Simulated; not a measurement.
# Cr2Te2, PBE +U: a self-consistent calculation at fixed positions

Program: an electronic-structure code (development build), plane waves with its own PAW datasets. The cell is a known structure type with other elements put in, at an estimated volume. It was generated, and needn't be a real material.

## Input

Lengths are in Å, energies in eV and positions fractional. Keys for the starting density, mixing and convergence are left out.

```yaml
crystal:
  lattice:
    - [5.9968542, 2.9984271, 2.9984271]
    - [2.9984271, 5.9968542, 2.9984271]
    - [2.9984271, 2.9984271, 5.9968542]
  atoms:
    - { symbol: Cr, position: [0.0, 0.0, 0.0], spin: 4.0 }
    - { symbol: Cr, position: [0.5, 0.5, 0.5], spin: 4.0 }
    - { symbol: Te, position: [0.25, 0.25, 0.25] }
    - { symbol: Te, position: [0.75, 0.75, 0.75] }
kpoints:
  mp_grid: { grid: [5, 5, 5], shift: [0.5, 0.5, 0.5] }
magnetization:
  spin_polarized: true
scf:
  occupations: { method: fermi_dirac, width: 0.0995 }
hamiltonian:
  pseudopotentials: { kind: paw }
  xc: pbe
  hubbard:
    projectors: all-electron-ortho-atomic
    sites: [{ species: Cr, l: d, u_eff: 2.8 }]
basis:
  ecutwfc: 420
```

## Result

- Free energy: -20713.1786 eV per cell, -5178.2946 eV per atom (its zero depends on the PAW datasets)
- Energy extrapolated to zero smearing: -20713.1500 eV per cell
- Valence electrons: 60
- k-points at the start of the run: 19
- Spin: collinear
- Total spin moment of the cell: about 8.0 μB

Electrons near each atom are the smooth valence density's integral over a sphere (radii in Å: Cr 1.40, Te 1.40). The spheres may overlap, only waves up to 11 Å⁻¹ are summed, and the values aren't ionic charges. The spin moments are the program's own, from other spheres that don't overlap.

| Atom | Electrons | Spin moment, μB |
|---|---|---|
| Cr 1 | 12.81 | 4.08 |
| Cr 2 | 12.81 | 4.08 |
| Te 3 | 14.10 | -0.33 |
| Te 4 | 14.10 | -0.33 |

Long-wave Fourier components of the smooth valence density, as its integral over the cell times exp(-iG·r), in electrons:

| h k l | d, Å | Re | Im |
|---|---|---|---|
| 0 1 1 | 3.462 | -0.69 | 0.00 |
| 1 0 1 | 3.462 | -0.69 | 0.00 |
| 1 1 0 | 3.462 | -0.69 | 0.00 |
| 2 2 2 | 3.462 | -0.69 | 0.00 |
| 1 2 1 | 2.998 | 37.5 | 0.00 |
| 2 1 1 | 2.998 | 37.5 | 0.00 |
| 1 1 2 | 2.998 | 37.5 | 0.00 |
| 0 1 -1 | 2.120 | 27.2 | 0.00 |
| 1 0 -1 | 2.120 | 27.2 | 0.00 |
| 1 -1 0 | 2.120 | 27.2 | 0.00 |
| 2 3 3 | 2.120 | 27.2 | 0.00 |
| 3 2 3 | 2.120 | 27.2 | 0.00 |
| 3 3 2 | 2.120 | 27.2 | 0.00 |
| 0 0 2 | 1.808 | 1.70 | 0.00 |

This state isn't known to be the ground state.
